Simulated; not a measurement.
# B2YIr3, HSE06: a self-consistent calculation at fixed positions

Program: an electronic-structure code (development build), plane waves with its own PAW datasets. The cell is strained, with displaced atoms. It was generated, and needn't be a real material.

## Input

Lengths are in Å, energies in eV and positions fractional. Keys for the starting density, mixing and convergence are left out.

```yaml
crystal:
  lattice:
    - [2.897784, 4.783363, 0.063096]
    - [2.683229, -4.659351, -0.000433]
    - [-0.014635, -0.020479, -3.078653]
  atoms:
    - { symbol: B, position: [0.342379, 0.674078, 0.998437] }
    - { symbol: B, position: [0.661113, 0.316445, 0.0105] }
    - { symbol: "Y", position: [0.00549, 0.032681, 0.016631] }
    - { symbol: Ir, position: [0.502739, 0.997701, 0.517916], spin: 1.0 }
    - { symbol: Ir, position: [0.003134, 0.501948, 0.509823], spin: -1.0 }
    - { symbol: Ir, position: [0.507196, 0.506432, 0.511089], spin: 1.0 }
kpoints:
  mp_grid: { grid: [4, 4, 6], shift: [0, 0, 0] }
magnetization:
  spin_polarized: true
scf:
  occupations: { method: fermi_dirac }
hamiltonian:
  pseudopotentials: { kind: paw }
  xc: hse06
basis:
  ecutwfc: 420
```

## Result

- Free energy: -39978.6520 eV per cell, -6663.1087 eV per atom (its zero depends on the PAW datasets)
- Energy extrapolated to zero smearing: -39978.6346 eV per cell
- Valence electrons: 68
- k-points at the start of the run: 52
- Spin: collinear
- Total spin moment of the cell: about -0.1 μB

Electrons near each atom are the smooth valence density's integral over a sphere (radii in Å: B 1.15, Y 1.40, Ir 1.40). The spheres may overlap, only waves up to 11 Å⁻¹ are summed, and the values aren't ionic charges. The spin moments are the program's own, from other spheres that don't overlap.

| Atom | Electrons | Spin moment, μB |
|---|---|---|
| B 1 | 3.19 | 0.00 |
| B 2 | 3.15 | 0.00 |
| Y 3 | 8.88 | 0.00 |
| Ir 4 | 16.46 | 0.13 |
| Ir 5 | 16.24 | -0.06 |
| Ir 6 | 16.34 | -0.10 |

Long-wave Fourier components of the smooth valence density, as its integral over the cell times exp(-iG·r), in electrons:

| h k l | d, Å | Re | Im |
|---|---|---|---|
| 1 0 0 | 4.898 | -8.19 | 0.34 |
| 1 -1 0 | 4.718 | -8.12 | 1.90 |
| 0 1 0 | 4.709 | -7.78 | -0.75 |
| 0 0 1 | 3.078 | -22.3 | 1.87 |
| 2 -1 0 | 2.793 | -2.35 | 0.81 |
| 1 1 0 | 2.788 | -2.53 | -1.55 |
| 1 -2 0 | 2.688 | -2.68 | 1.63 |
| 1 0 -1 | 2.630 | 11.8 | 0.97 |
| 1 -1 -1 | 2.593 | 11.6 | 1.79 |
| 0 1 -1 | 2.584 | 11.9 | -0.88 |
| 1 0 1 | 2.583 | 11.5 | -1.94 |
| 0 1 1 | 2.569 | 11.4 | -2.01 |
| 1 -1 1 | 2.563 | 11.3 | -0.82 |
| 2 0 0 | 2.449 | 26.6 | -1.53 |

This state isn't known to be the ground state.
